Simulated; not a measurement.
# Ba2Ti2O6, r2SCAN +U: a self-consistent calculation at fixed positions

Program: an electronic-structure code (development build), plane waves with its own PAW datasets. The cell matches entry 1513252 of the Crystallography Open Database, at 0.992 times its volume per atom.

## Input

Lengths are in Å, energies in eV and positions fractional. Keys for the starting density, mixing and convergence are left out.

```yaml
crystal:
  lattice:
    - [3.98003107, 0.0, 0.0]
    - [0.0, 3.98003107, 0.0]
    - [0.0, 0.0, 8.06119611]
  atoms:
    - { symbol: Ba, position: [0.0, 0.0, 0.0] }
    - { symbol: Ba, position: [0.0, 0.0, 0.5] }
    - { symbol: Ti, position: [0.5, 0.5, 0.238] }
    - { symbol: Ti, position: [0.5, 0.5, 0.738] }
    - { symbol: O, position: [0.5, 0.5, 0.0215] }
    - { symbol: O, position: [0.5, 0.5, 0.5215] }
    - { symbol: O, position: [0.0, 0.5, 0.2665] }
    - { symbol: O, position: [0.0, 0.5, 0.7665] }
    - { symbol: O, position: [0.5, 0.0, 0.2665] }
    - { symbol: O, position: [0.5, 0.0, 0.7665] }
kpoints:
  mp_grid: { grid: [5, 5, 3], shift: [0.0, 0.0, 0.5] }
magnetization:
  spin_polarized: true
scf:
  occupations: { method: fermi_dirac }
hamiltonian:
  pseudopotentials: { kind: paw }
  xc: r2scan
  hubbard:
    projectors: all-electron-ortho-atomic
    sites: [{ species: Ti, l: d, u_eff: 3.76 }]
basis:
  ecutwfc: 500
```

## Result

- Free energy: -20361.0321 eV per cell, -2036.1032 eV per atom (its zero depends on the PAW datasets)
- Energy extrapolated to zero smearing: -20361.0321 eV per cell
- Valence electrons: 80
- k-points at the start of the run: 12
- Spin: collinear, with every site's spin moment under 0.01 μB

Electrons near each atom are the smooth valence density's integral over a sphere (radii in Å: Ba 1.40, Ti 1.40, O 0.95). The spheres may overlap, only waves up to 11 Å⁻¹ are summed, and the values aren't ionic charges.

| Atom | Electrons |
|---|---|
| Ba 1 | 7.45 |
| Ba 2 | 7.45 |
| Ti 3 | 11.92 |
| Ti 4 | 11.92 |
| O 5 | 5.82 |
| O 6 | 5.82 |
| O 7 | 5.77 |
| O 8 | 5.77 |
| O 9 | 5.77 |
| O 10 | 5.77 |

Long-wave Fourier components of the smooth valence density, as its integral over the cell times exp(-iG·r), in electrons:

| h k l | d, Å | Re | Im |
|---|---|---|---|
| 0 0 2 | 4.031 | -16.8 | -1.11 |
| 0 1 0 | 3.980 | -16.9 | 0.00 |
| 1 0 0 | 3.980 | -16.9 | 0.00 |
| 0 1 2 | 2.832 | 11.0 | 4.46 |
| 0 1 -2 | 2.832 | 11.0 | -4.46 |
| 1 0 2 | 2.832 | 11.0 | 4.46 |
| 1 0 -2 | 2.832 | 11.0 | -4.46 |
| 1 1 0 | 2.814 | 10.7 | 0.00 |
| 1 -1 0 | 2.814 | 10.7 | 0.00 |
| 1 1 2 | 2.308 | 13.9 | -6.75 |
| 1 1 -2 | 2.308 | 13.9 | 6.75 |
| 1 -1 2 | 2.308 | 13.9 | -6.75 |
| 1 -1 -2 | 2.308 | 13.9 | 6.75 |
| 0 0 4 | 2.015 | 27.7 | -5.45 |

This state isn't known to be the ground state.
